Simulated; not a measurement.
# Lu8I8O7, r2SCAN: a self-consistent calculation at fixed positions

Program: an electronic-structure code (development build), plane waves with its own PAW datasets. The cell is a crystal's, with a point defect. It was generated, and needn't be a real material.

## Input

Lengths are in Å, energies in eV and positions fractional. Keys for the starting density, mixing and convergence are left out.

```yaml
crystal:
  lattice:
    - [7.599259, -0.047783, -0.014218]
    - [-0.047783, 7.740602, -0.117955]
    - [3.782699, -0.164346, 9.045984]
  atoms:
    - { symbol: Lu, position: [0.180101, 0.36839, 0.387938] }
    - { symbol: Lu, position: [0.185602, 0.875922, 0.390956] }
    - { symbol: Lu, position: [0.686912, 0.375347, 0.392005] }
    - { symbol: Lu, position: [0.68365, 0.874646, 0.391131] }
    - { symbol: Lu, position: [0.317854, 0.124237, 0.631736] }
    - { symbol: Lu, position: [0.32277, 0.65309, 0.624936] }
    - { symbol: Lu, position: [0.798443, 0.133245, 0.624895] }
    - { symbol: Lu, position: [0.822291, 0.614834, 0.613427] }
    - { symbol: I, position: [0.03497, 0.113013, 0.174258] }
    - { symbol: I, position: [0.02871, 0.630464, 0.189679] }
    - { symbol: I, position: [0.534345, 0.14949, 0.187611] }
    - { symbol: I, position: [0.509928, 0.625741, 0.173648] }
    - { symbol: I, position: [0.454384, 0.384599, 0.835731] }
    - { symbol: I, position: [0.461337, 0.871387, 0.817637] }
    - { symbol: I, position: [0.965384, 0.369883, 0.82157] }
    - { symbol: I, position: [0.978523, 0.874025, 0.817478] }
    - { symbol: O, position: [0.095397, 0.13711, 0.501863] }
    - { symbol: O, position: [0.604692, 0.13467, 0.493403] }
    - { symbol: O, position: [0.613335, 0.645541, 0.488243] }
    - { symbol: O, position: [0.376686, 0.360085, 0.50798] }
    - { symbol: O, position: [0.369855, 0.867022, 0.501389] }
    - { symbol: O, position: [0.883453, 0.374337, 0.488353] }
    - { symbol: O, position: [0.883879, 0.884664, 0.50836] }
kpoints:
  mp_grid: { grid: [3, 3, 2], shift: [0.0, 0.5, 0.0] }
magnetization:
  spin_polarized: false
scf:
  occupations: { method: gaussian, width: 0.0186 }
  lower_state_search: "off"
hamiltonian:
  pseudopotentials: { kind: paw }
  xc: r2scan
basis:
  ecutwfc: 500
```

## Result

- Free energy: -182196.1052 eV per cell, -7921.5698 eV per atom (its zero depends on the PAW datasets)
- Energy extrapolated to zero smearing: -182196.1052 eV per cell
- Valence electrons: 378
- k-points at the start of the run: 10
- Spin: not polarised

Electrons near each atom are the smooth valence density's integral over a sphere (radii in Å: Lu 1.40, I 1.40, O 0.95). The spheres may overlap, only waves up to 11 Å⁻¹ are summed, and the values aren't ionic charges.

| Atom | Electrons |
|---|---|
| Lu 1 | 23.07 |
| Lu 2 | 23.04 |
| Lu 3 | 23.17 |
| Lu 4 | 23.15 |
| Lu 5 | 23.00 |
| Lu 6 | 23.11 |
| Lu 7 | 23.01 |
| Lu 8 | 22.88 |
| I 9 | 15.16 |
| I 10 | 15.18 |
| I 11 | 15.18 |
| I 12 | 15.16 |
| I 13 | 15.15 |
| I 14 | 15.20 |
| I 15 | 15.16 |
| I 16 | 15.18 |
| O 17 | 5.82 |
| O 18 | 5.86 |
| O 19 | 5.87 |
| O 20 | 5.78 |
| O 21 | 5.89 |
| O 22 | 5.89 |
| O 23 | 5.81 |

Long-wave Fourier components of the smooth valence density, as the integral over the cell of the density times exp(-iG·r), in electrons:

| h k l | d, Å | Re | Im |
|---|---|---|---|
| 0 0 1 | 9.050 | -127 | 4.95 |
| 0 1 0 | 7.737 | 5.30 | -4.08 |
| 1 0 0 | 7.016 | -5.19 | 0.17 |
| 1 0 1 | 6.996 | 5.16 | -10.3 |
| 0 1 -1 | 5.973 | -4.78 | -1.25 |
| 0 1 1 | 5.793 | -7.61 | 5.05 |
| 1 -1 1 | 5.251 | 3.37 | -3.05 |
| 1 1 0 | 5.199 | 6.53 | -9.48 |
| 1 -1 0 | 5.197 | -1.50 | -2.93 |
| 1 1 1 | 5.130 | 9.24 | 9.46 |
| 1 0 -1 | 4.734 | 0.93 | -6.14 |
| 1 0 2 | 4.716 | -4.02 | 12.7 |
| 0 0 2 | 4.525 | -11.0 | 1.11 |
| 1 -1 2 | 4.085 | 5.50 | 5.49 |

This state isn't known to be the ground state.
